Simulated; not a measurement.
# Fe4H4O8, PBE: a self-consistent calculation at fixed positions

Program: an electronic-structure code (development build), plane waves with its own PAW datasets. The cell matches entry 9002159 of the Crystallography Open Database, at 1.019 times its volume per atom.

## Input

Lengths are in Å, energies in eV and positions fractional. Keys for the starting density, mixing and convergence are left out.

```yaml
crystal:
  lattice:
    - [9.982059, 0.0, 0.0]
    - [0.0, 3.033997, 0.0]
    - [0.0, 0.0, 4.612686]
  atoms:
    - { symbol: Fe, position: [0.1459, 0.25, 0.9511] }
    - { symbol: Fe, position: [0.3541, 0.75, 0.4511] }
    - { symbol: Fe, position: [0.6459, 0.25, 0.5489] }
    - { symbol: Fe, position: [0.8541, 0.75, 0.0489] }
    - { symbol: H, position: [0.895, 0.25, 0.589] }
    - { symbol: H, position: [0.605, 0.75, 0.089] }
    - { symbol: H, position: [0.395, 0.25, 0.911] }
    - { symbol: H, position: [0.105, 0.75, 0.411] }
    - { symbol: O, position: [0.8006, 0.25, 0.286] }
    - { symbol: O, position: [0.6994, 0.75, 0.786] }
    - { symbol: O, position: [0.3006, 0.25, 0.214] }
    - { symbol: O, position: [0.1994, 0.75, 0.714] }
    - { symbol: O, position: [0.9501, 0.25, 0.791] }
    - { symbol: O, position: [0.5499, 0.75, 0.291] }
    - { symbol: O, position: [0.4501, 0.25, 0.709] }
    - { symbol: O, position: [0.0499, 0.75, 0.209] }
kpoints:
  mp_grid: { grid: [2, 6, 4], shift: [0.5, 0.0, 0.5] }
magnetization:
  spin_polarized: false
scf:
  occupations: { method: fermi_dirac }
  lower_state_search: "off"
hamiltonian:
  pseudopotentials: { kind: paw }
  xc: pbe
basis:
  ecutwfc: 420
```

## Result

- Free energy: -22520.2105 eV per cell, -1407.5132 eV per atom (its zero depends on the PAW datasets)
- Energy extrapolated to zero smearing: -22519.9535 eV per cell
- Valence electrons: 116
- k-points at the start of the run: 8
- Spin: not polarised

Electrons near each atom are the smooth valence density's integral over a sphere (radii in Å: Fe 1.40, H 0.66, O 0.95). The spheres may overlap, only waves up to 11 Å⁻¹ are summed, and the values aren't ionic charges.

| Atom | Electrons |
|---|---|
| Fe 1 | 16.02 |
| Fe 2 | 16.02 |
| Fe 3 | 16.02 |
| Fe 4 | 16.02 |
| H 5 | 0.81 |
| H 6 | 0.81 |
| H 7 | 0.81 |
| H 8 | 0.81 |
| O 9 | 5.63 |
| O 10 | 5.63 |
| O 11 | 5.63 |
| O 12 | 5.63 |
| O 13 | 5.71 |
| O 14 | 5.71 |
| O 15 | 5.71 |
| O 16 | 5.71 |

Long-wave Fourier components of the smooth valence density, as its integral over the cell times exp(-iG·r), in electrons:

| h k l | d, Å | Re | Im |
|---|---|---|---|
| 2 0 0 | 4.991 | -13.4 | 0.00 |
| 1 0 1 | 4.187 | 32.1 | 0.00 |
| 1 0 -1 | 4.187 | 32.1 | 0.00 |
| 2 0 1 | 3.388 | 13.0 | 0.00 |
| 2 0 -1 | 3.388 | -13.0 | 0.00 |
| 3 0 1 | 2.699 | -31.5 | 0.00 |
| 3 0 -1 | 2.699 | -31.5 | 0.00 |
| 2 1 0 | 2.593 | -19.5 | 0.00 |
| 2 -1 0 | 2.593 | 19.5 | 0.00 |
| 0 1 1 | 2.535 | 13.2 | 0.00 |
| 0 1 -1 | 2.535 | -13.2 | 0.00 |
| 4 0 0 | 2.495 | -27.0 | 0.00 |
| 1 1 1 | 2.457 | -33.0 | 0.00 |
| 1 1 -1 | 2.457 | -33.0 | 0.00 |

This state isn't known to be the ground state.
